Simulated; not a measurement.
# Y4Ru8Si8, r2SCAN: a self-consistent calculation at fixed positions

Program: an electronic-structure code (development build), plane waves with its own PAW datasets. The cell is strained, with displaced atoms. It was generated, and needn't be a real material.

## Input

Lengths are in Å, energies in eV and positions fractional. Keys for the starting density, mixing and convergence are left out.

```yaml
crystal:
  lattice:
    - [2.019264, 2.086552, 4.712034]
    - [6.063972, -2.100303, -4.708736]
    - [2.008603, 6.404808, -4.770638]
  atoms:
    - { symbol: "Y", position: [0.065334, 0.012287, 0.995395] }
    - { symbol: "Y", position: [0.479191, 0.485571, 0.986899] }
    - { symbol: "Y", position: [0.754327, 0.275849, 0.487468] }
    - { symbol: "Y", position: [0.27073, 0.789994, 0.510249] }
    - { symbol: Ru, position: [0.193577, 0.065113, 0.626362] }
    - { symbol: Ru, position: [0.678042, 0.521251, 0.668859] }
    - { symbol: Ru, position: [0.959651, 0.284993, 0.121895] }
    - { symbol: Ru, position: [0.467469, 0.804916, 0.142659] }
    - { symbol: Ru, position: [0.514077, 0.190855, 0.855465] }
    - { symbol: Ru, position: [0.079373, 0.702343, 0.847924] }
    - { symbol: Ru, position: [0.32531, 0.454607, 0.399958] }
    - { symbol: Ru, position: [0.82153, 0.933191, 0.383687] }
    - { symbol: Si, position: [0.192734, 0.137634, 0.361088] }
    - { symbol: Si, position: [0.733967, 0.686121, 0.313031] }
    - { symbol: Si, position: [0.973187, 0.413689, 0.827489] }
    - { symbol: Si, position: [0.428655, 0.885969, 0.836996] }
    - { symbol: Si, position: [0.533703, 0.116261, 0.178505] }
    - { symbol: Si, position: [0.040212, 0.619663, 0.186872] }
    - { symbol: Si, position: [0.273341, 0.346146, 0.6909] }
    - { symbol: Si, position: [0.784151, 0.82664, 0.698169] }
kpoints:
  mp_grid: { grid: [4, 3, 3], shift: [0.0, 0.5, 0.5] }
magnetization:
  spin_polarized: false
scf:
  occupations: { method: fermi_dirac }
  lower_state_search: "off"
hamiltonian:
  pseudopotentials: { kind: paw }
  xc: r2scan
basis:
  ecutwfc: 500
```

## Result

- Free energy: -67688.3981 eV per cell, -3384.4199 eV per atom (its zero depends on the PAW datasets)
- Energy extrapolated to zero smearing: -67688.2419 eV per cell
- Valence electrons: 204
- k-points at the start of the run: 19
- Spin: not polarised

Electrons near each atom are the smooth valence density's integral over a sphere (radii in Å: Y 1.40, Ru 1.40, Si 1.40). The spheres may overlap, only waves up to 11 Å⁻¹ are summed, and the values aren't ionic charges.

| Atom | Electrons |
|---|---|
| Y 1 | 9.01 |
| Y 2 | 8.92 |
| Y 3 | 8.82 |
| Y 4 | 8.94 |
| Ru 5 | 15.86 |
| Ru 6 | 15.78 |
| Ru 7 | 15.44 |
| Ru 8 | 15.61 |
| Ru 9 | 15.77 |
| Ru 10 | 15.96 |
| Ru 11 | 15.43 |
| Ru 12 | 15.76 |
| Si 13 | 4.64 |
| Si 14 | 4.46 |
| Si 15 | 4.37 |
| Si 16 | 4.62 |
| Si 17 | 3.76 |
| Si 18 | 3.63 |
| Si 19 | 4.63 |
| Si 20 | 4.00 |

Long-wave Fourier components of the smooth valence density, as its integral over the cell times exp(-iG·r), in electrons:

| h k l | d, Å | Re | Im |
|---|---|---|---|
| 0 0 1 | 7.793 | -2.69 | 8.13 |
| 0 1 0 | 7.167 | 2.05 | -2.69 |
| 0 1 1 | 6.325 | 2.61 | -6.58 |
| 1 0 0 | 5.234 | -3.63 | -10.1 |
| 1 -1 0 | 5.027 | 7.50 | -5.60 |
| 1 -1 -1 | 4.726 | -73.4 | 1.38 |
| 0 1 -1 | 4.619 | -3.46 | 4.56 |
| 1 0 -1 | 4.358 | -6.32 | -0.25 |
| 1 0 1 | 4.332 | 5.44 | -4.61 |
| 0 1 2 | 3.970 | 0.48 | -9.82 |
| 0 0 2 | 3.896 | 7.38 | 3.37 |
| 1 -1 1 | 3.854 | 32.2 | -0.20 |
| 1 1 0 | 3.717 | 18.7 | -5.45 |
| 0 2 1 | 3.715 | 5.11 | -3.32 |

This state isn't known to be the ground state.
